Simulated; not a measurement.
# BNO2CH, a composed functional: a self-consistent calculation at fixed positions

Program: an electronic-structure code (development build), plane waves with its own PAW datasets. The system is an isolated atom, molecule or cluster in a periodic box.

## Input

Lengths are in Å, energies in eV and positions fractional. Keys for the starting density, mixing and convergence are left out.

```yaml
crystal:
  lattice:
    - [12.698724, 0.0, 0.0]
    - [0.0, 9.150395, 0.0]
    - [0.0, 0.0, 10.641728]
  atoms:
    - { symbol: B, position: [0.374941332, 0.456299875, 0.448055397] }
    - { symbol: "N", position: [0.447913856, 0.461729976, 0.530557161] }
    - { symbol: O, position: [0.545584497, 0.534640925, 0.501889142] }
    - { symbol: C, position: [0.59527831, 0.560394755, 0.613863016], spin: -0.1 }
    - { symbol: O, position: [0.693472604, 0.520696847, 0.628030395] }
    - { symbol: H, position: [0.306527396, 0.439605245, 0.371969605] }
kpoints:
  mp_grid: { grid: [1, 1, 1], shift: [0.0, 0.0, 0.0] }
magnetization:
  spin_polarized: true
scf:
  occupations: { method: gaussian, width: 0.0157 }
  lower_state_search: "off"
hamiltonian:
  pseudopotentials: { kind: paw }
  xc:
    exchange: { pbe: { weight: 1.0, kappa: 0.451, mu: 0.1811 } }
    correlation: lda
basis:
  ecutwfc: 420
```

## Result

- Free energy: -1947.0573 eV per cell, -324.5096 eV per atom (its zero depends on the PAW datasets)
- Valence electrons: 25
- Spin: collinear
- Total spin moment of the cell: about -1.0 μB

Electrons near each atom are the smooth valence density's integral over a sphere (radii in Å: B 1.15, N 1.02, O 0.95, C 1.06, H 0.66). The spheres may overlap, only waves up to 11 Å⁻¹ are summed, and the values aren't ionic charges. The spin moments are the program's own, from other spheres that don't overlap.

| Atom | Electrons | Spin moment, μB |
|---|---|---|
| B 1 | 3.71 | 0.00 |
| N 2 | 5.27 | 0.00 |
| O 3 | 5.86 | -0.11 |
| C 4 | 4.59 | -0.17 |
| O 5 | 5.70 | -0.16 |
| H 6 | 0.75 | 0.00 |

Long-wave Fourier components of the smooth valence density, as its integral over the cell times exp(-iG·r), in electrons:

| h k l | d, Å | Re | Im |
|---|---|---|---|
| 1 0 0 | 12.699 | -17.8 | 5.08 |
| 0 0 1 | 10.642 | -20.7 | 6.31 |
| 0 1 0 | 9.150 | -22.9 | 1.16 |
| 1 0 1 | 8.156 | 9.32 | -6.70 |
| 1 0 -1 | 8.156 | 21.6 | 0.42 |
| 1 1 0 | 7.424 | 13.4 | -5.70 |
| 1 -1 0 | 7.424 | 19.2 | -4.05 |
| 0 1 1 | 6.938 | 17.4 | -6.58 |
| 0 1 -1 | 6.938 | 20.7 | 5.13 |
| 2 0 0 | 6.349 | 4.59 | -4.02 |
| 1 1 1 | 6.089 | -5.36 | 6.16 |
| 1 1 -1 | 6.089 | -18.5 | 1.01 |
| 1 -1 1 | 6.089 | -11.7 | 6.42 |
| 1 -1 -1 | 6.089 | -21.3 | -1.42 |

This state isn't known to be the ground state.
